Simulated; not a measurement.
# Gd2O2Cl2, a composed functional: a self-consistent calculation at fixed positions

Program: an electronic-structure code (development build), plane waves with its own PAW datasets. The cell is a known structure type with other elements put in, at an estimated volume. It was generated, and needn't be a real material.

## Input

Lengths are in Å, energies in eV and positions fractional. Keys for the starting density, mixing and convergence are left out.

```yaml
crystal:
  lattice:
    - [4.027664, 0.0, 0.0]
    - [0.0, 4.027664, 0.0]
    - [0.0, 0.0, 6.770771]
  atoms:
    - { symbol: Gd, position: [0.0, 0.5, 0.18], spin: -7.0 }
    - { symbol: Gd, position: [0.5, 0.0, 0.82], spin: 7.0 }
    - { symbol: O, position: [0.0, 0.0, 0.0], spin: 0.0 }
    - { symbol: O, position: [0.5, 0.5, 0.0], spin: 0.0 }
    - { symbol: Cl, position: [0.0, 0.5, 0.64], spin: 0.0 }
    - { symbol: Cl, position: [0.5, 0.0, 0.36], spin: 0.0 }
kpoints:
  mp_grid: { grid: [3, 3, 2], shift: [0, 0, 0] }
magnetization:
  spin_polarized: true
scf:
  occupations: { method: fermi_dirac }
hamiltonian:
  pseudopotentials: { kind: paw }
  xc:
    exchange: pbe
    correlation: pbe
    exx: { coeff: 0.443, omega: 0.202 }
basis:
  ecutwfc: 420
```

## Result

The hybrid ran on the mesh above. Its free energy and density were then corrected to a 5×5×3 mesh, by adding the change that a PBE run showed between the two meshes.

- Free energy: -21983.9183 eV per cell, -3663.9864 eV per atom (its zero depends on the PAW datasets)
- Valence electrons: 62
- k-points at the start of the run: 6
- Spin: collinear
- Total spin moment of the cell: about 0.0 μB

Electrons near each atom are the smooth valence density's integral over a sphere (radii in Å: Gd 1.40, O 0.95, Cl 1.28). The spheres may overlap, only waves up to 11 Å⁻¹ are summed, and the values aren't ionic charges. The spin moments are the program's own, from other spheres that don't overlap.

| Atom | Electrons | Spin moment, μB |
|---|---|---|
| Gd 1 | 15.54 | -6.92 |
| Gd 2 | 15.54 | 6.92 |
| O 3 | 5.76 | 0.00 |
| O 4 | 5.76 | 0.00 |
| Cl 5 | 6.29 | 0.00 |
| Cl 6 | 6.29 | 0.00 |

Long-wave Fourier components of the smooth valence density, as its integral over the cell times exp(-iG·r), in electrons:

| h k l | d, Å | Re | Im |
|---|---|---|---|
| 0 0 1 | 6.771 | 17.1 | 0.00 |
| 0 1 1 | 3.462 | 0.00 | 14.3 |
| 0 1 -1 | 3.462 | 0.00 | -14.3 |
| 1 0 1 | 3.462 | 0.00 | -14.3 |
| 1 0 -1 | 3.462 | 0.00 | 14.3 |
| 0 0 2 | 3.385 | -6.02 | 0.00 |
| 1 1 0 | 2.848 | -17.5 | 0.00 |
| 1 -1 0 | 2.848 | -17.5 | 0.00 |
| 1 1 1 | 2.625 | 4.23 | 0.00 |
| 1 1 -1 | 2.625 | 4.23 | 0.00 |
| 1 -1 1 | 2.625 | 4.23 | 0.00 |
| 1 -1 -1 | 2.625 | 4.23 | 0.00 |
| 0 1 2 | 2.591 | 0.00 | 19.4 |
| 0 1 -2 | 2.591 | 0.00 | -19.4 |

This state isn't known to be the ground state.
